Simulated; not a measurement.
# Se4Cl4Hg6, a composed functional: a self-consistent calculation at fixed positions

Program: an electronic-structure code (development build), plane waves with its own PAW datasets. The cell matches entry 1538505 of the Crystallography Open Database, at 0.974 times its volume per atom.

## Input

Lengths are in Å, energies in eV and positions fractional. Keys for the starting density, mixing and convergence are left out.

```yaml
crystal:
  lattice:
    - [-4.490144, 4.490144, 4.490144]
    - [4.490144, -4.490144, 4.490144]
    - [4.490144, 4.490144, -4.490144]
  atoms:
    - { symbol: Se, position: [0.548, 0.548, 0.548] }
    - { symbol: Se, position: [0.5, 0.0, 0.952] }
    - { symbol: Se, position: [0.952, 0.5, 0.0] }
    - { symbol: Se, position: [0.0, 0.952, 0.5] }
    - { symbol: Cl, position: [0.028, 0.028, 0.028] }
    - { symbol: Cl, position: [0.5, 0.0, 0.472] }
    - { symbol: Cl, position: [0.472, 0.5, 0.0] }
    - { symbol: Cl, position: [0.0, 0.472, 0.5] }
    - { symbol: Hg, position: [0.25, 0.555, 0.305] }
    - { symbol: Hg, position: [0.75, 0.945, 0.195] }
    - { symbol: Hg, position: [0.305, 0.25, 0.555] }
    - { symbol: Hg, position: [0.195, 0.75, 0.945] }
    - { symbol: Hg, position: [0.555, 0.305, 0.25] }
    - { symbol: Hg, position: [0.945, 0.195, 0.75] }
kpoints:
  mp_grid: { grid: [3, 3, 3], shift: [0.5, 0.5, 0.5] }
magnetization:
  spin_polarized: false
scf:
  occupations: { method: fermi_dirac }
  lower_state_search: "off"
hamiltonian:
  pseudopotentials: { kind: paw }
  xc: { exchange: r2scan, correlation: pbe }
basis:
  ecutwfc: 500
```

## Result

- Free energy: -109209.2855 eV per cell, -7800.6632 eV per atom (its zero depends on the PAW datasets)
- Energy extrapolated to zero smearing: -109209.2855 eV per cell
- Valence electrons: 212
- k-points at the start of the run: 4
- Spin: not polarised

Electrons near each atom are the smooth valence density's integral over a sphere (radii in Å: Se 1.40, Cl 1.28, Hg 1.40). The spheres may overlap, only waves up to 11 Å⁻¹ are summed, and the values aren't ionic charges.

| Atom | Electrons |
|---|---|
| Se 1 | 15.17 |
| Se 2 | 15.17 |
| Se 3 | 15.17 |
| Se 4 | 15.17 |
| Cl 5 | 6.22 |
| Cl 6 | 6.22 |
| Cl 7 | 6.22 |
| Cl 8 | 6.22 |
| Hg 9 | 18.58 |
| Hg 10 | 18.58 |
| Hg 11 | 18.58 |
| Hg 12 | 18.58 |
| Hg 13 | 18.58 |
| Hg 14 | 18.58 |

Long-wave Fourier components of the smooth valence density, as its integral over the cell times exp(-iG·r), in electrons:

| h k l | d, Å | Re | Im |
|---|---|---|---|
| 0 1 -1 | 6.350 | 0.00 | 14.9 |
| 1 0 0 | 6.350 | 0.00 | -14.9 |
| 0 0 1 | 6.350 | 0.00 | -14.9 |
| 0 1 0 | 6.350 | 0.00 | -14.9 |
| 1 0 -1 | 6.350 | 0.00 | -14.9 |
| 1 -1 0 | 6.350 | 0.00 | 14.9 |
| 1 1 -1 | 4.490 | -54.3 | 0.00 |
| 1 -1 1 | 4.490 | -54.3 | 0.00 |
| 1 -1 -1 | 4.490 | -54.3 | 0.00 |
| 1 0 1 | 3.666 | 15.8 | 28.3 |
| 0 1 1 | 3.666 | 15.8 | 28.3 |
| 0 1 -2 | 3.666 | 15.8 | 28.3 |
| 0 2 -1 | 3.666 | -15.8 | 28.3 |
| 1 0 -2 | 3.666 | -15.8 | -28.3 |

This state isn't known to be the ground state.
